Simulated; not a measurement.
# S4Ta2, a composed functional: a self-consistent calculation at fixed positions

Program: an electronic-structure code (development build), plane waves with its own PAW datasets. The cell is strained, with displaced atoms. It was generated, and needn't be a real material.

## Input

Lengths are in Å, energies in eV and positions fractional. Keys for the starting density, mixing and convergence are left out.

```yaml
crystal:
  lattice:
    - [1.589117, 2.873198, -0.020465]
    - [-1.740044, 2.960336, -0.026443]
    - [0.032579, -0.147592, 19.221551]
  atoms:
    - { symbol: S, position: [0.070119, 0.081511, 0.163392] }
    - { symbol: S, position: [0.917347, 0.129017, 0.341574] }
    - { symbol: S, position: [0.96002, 0.018977, 0.661805] }
    - { symbol: S, position: [0.97111, 0.084409, 0.844693] }
    - { symbol: Ta, position: [0.761628, 0.657274, 0.25166] }
    - { symbol: Ta, position: [0.313937, 0.342028, 0.747772] }
kpoints:
  mp_grid: { grid: [6, 6, 1], shift: [0.0, 0.0, 0.5] }
magnetization:
  spin_polarized: false
scf:
  occupations: { method: methfessel_paxton, width: 0.0202 }
  lower_state_search: "off"
hamiltonian:
  pseudopotentials: { kind: paw }
  xc: { exchange: slater, correlation: lyp }
basis:
  ecutwfc: 420
```

## Result

- Free energy: -22590.7140 eV per cell, -3765.1190 eV per atom (its zero depends on the PAW datasets)
- Energy extrapolated to zero smearing: -22590.7140 eV per cell
- Valence electrons: 50
- k-points at the start of the run: 20
- Spin: not polarised

Electrons near each atom are the smooth valence density's integral over a sphere (radii in Å: S 1.32, Ta 1.40). The spheres may overlap, only waves up to 11 Å⁻¹ are summed, and the values aren't ionic charges.

| Atom | Electrons |
|---|---|
| S 1 | 5.29 |
| S 2 | 5.27 |
| S 3 | 5.31 |
| S 4 | 5.15 |
| Ta 5 | 11.18 |
| Ta 6 | 11.06 |

Long-wave Fourier components of the smooth valence density, as its integral over the cell times exp(-iG·r), in electrons:

| h k l | d, Å | Re | Im |
|---|---|---|---|
| 0 0 1 | 19.220 | -0.26 | -0.08 |
| 0 0 2 | 9.610 | -33.3 | 0.26 |
| 0 0 3 | 6.407 | 0.83 | 0.45 |
| 0 0 4 | 4.805 | 8.15 | 0.94 |
| 0 0 5 | 3.844 | -1.17 | -0.19 |
| 0 0 6 | 3.203 | -2.79 | -1.36 |
| 0 1 0 | 2.955 | 1.56 | -4.64 |
| 0 1 -1 | 2.926 | -9.09 | -0.83 |
| 0 1 1 | 2.916 | 9.39 | 0.49 |
| 1 1 0 | 2.913 | -0.48 | -1.11 |
| 1 1 -1 | 2.887 | 9.63 | -4.04 |
| 1 1 1 | 2.874 | -10.4 | 1.43 |
| 0 1 -2 | 2.833 | 2.11 | 2.37 |
| 1 0 0 | 2.826 | 6.68 | 1.66 |

This state isn't known to be the ground state.
